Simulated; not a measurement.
# Ni2Se2, r2SCAN: a self-consistent calculation at fixed positions

Program: an electronic-structure code (development build), plane waves with its own PAW datasets. The cell is a known structure type with other elements put in, at an estimated volume. It was generated, and needn't be a real material.

## Input

Lengths are in Å, energies in eV and positions fractional. Keys for the starting density, mixing and convergence are left out.

```yaml
crystal:
  lattice:
    - [2.66096266, 2.66096266, 0.0]
    - [-2.66096266, 2.66096266, 0.0]
    - [0.0, 0.0, 5.32192532]
  atoms:
    - { symbol: Ni, position: [0.0, 0.0, 0.0], spin: 2.0 }
    - { symbol: Ni, position: [0.5, 0.5, 0.5], spin: 2.0 }
    - { symbol: Se, position: [0.0, 0.0, 0.5] }
    - { symbol: Se, position: [0.5, 0.5, 0.0] }
kpoints:
  mp_grid: { grid: [5, 5, 4], shift: [0.5, 0.5, 0.0] }
magnetization:
  spin_polarized: true
scf:
  occupations: { method: fermi_dirac, width: 0.0257 }
hamiltonian:
  pseudopotentials: { kind: paw }
  xc: r2scan
basis:
  ecutwfc: 500
```

## Result

- Free energy: -22647.1048 eV per cell, -5661.7762 eV per atom (its zero depends on the PAW datasets)
- Energy extrapolated to zero smearing: -22647.1004 eV per cell
- Valence electrons: 68
- k-points at the start of the run: 51 (the crystal's symmetry wasn't imposed)
- Spin: collinear
- Total spin moment of the cell: about 3.3 μB

Electrons near each atom are the smooth valence density's integral over a sphere (radii in Å: Ni 1.38, Se 1.40). The spheres may overlap, only waves up to 11 Å⁻¹ are summed, and the values aren't ionic charges. The spin moments are the program's own, from other spheres that don't overlap.

| Atom | Electrons | Spin moment, μB |
|---|---|---|
| Ni 1 | 17.12 | 1.39 |
| Ni 2 | 17.12 | 1.39 |
| Se 3 | 15.10 | 0.16 |
| Se 4 | 15.10 | 0.16 |

Long-wave Fourier components of the smooth valence density, as the integral over the cell of the density times exp(-iG·r), in electrons:

| h k l | d, Å | Re | Im |
|---|---|---|---|
| 0 1 1 | 3.073 | 5.17 | 0.00 |
| 0 1 -1 | 3.073 | 5.17 | 0.00 |
| 1 0 1 | 3.073 | 5.17 | 0.00 |
| 1 0 -1 | 3.073 | 5.17 | 0.00 |
| 0 0 2 | 2.661 | 45.3 | 0.00 |
| 1 1 0 | 2.661 | 45.3 | 0.00 |
| 1 -1 0 | 2.661 | 45.3 | 0.00 |
| 0 2 0 | 1.882 | 34.6 | 0.00 |
| 1 1 2 | 1.882 | 34.6 | 0.00 |
| 1 1 -2 | 1.882 | 34.6 | 0.00 |
| 1 -1 2 | 1.882 | 34.6 | 0.00 |
| 1 -1 -2 | 1.882 | 34.6 | 0.00 |
| 2 0 0 | 1.882 | 34.6 | 0.00 |
| 0 1 3 | 1.605 | 4.89 | 0.00 |

This state isn't known to be the ground state.
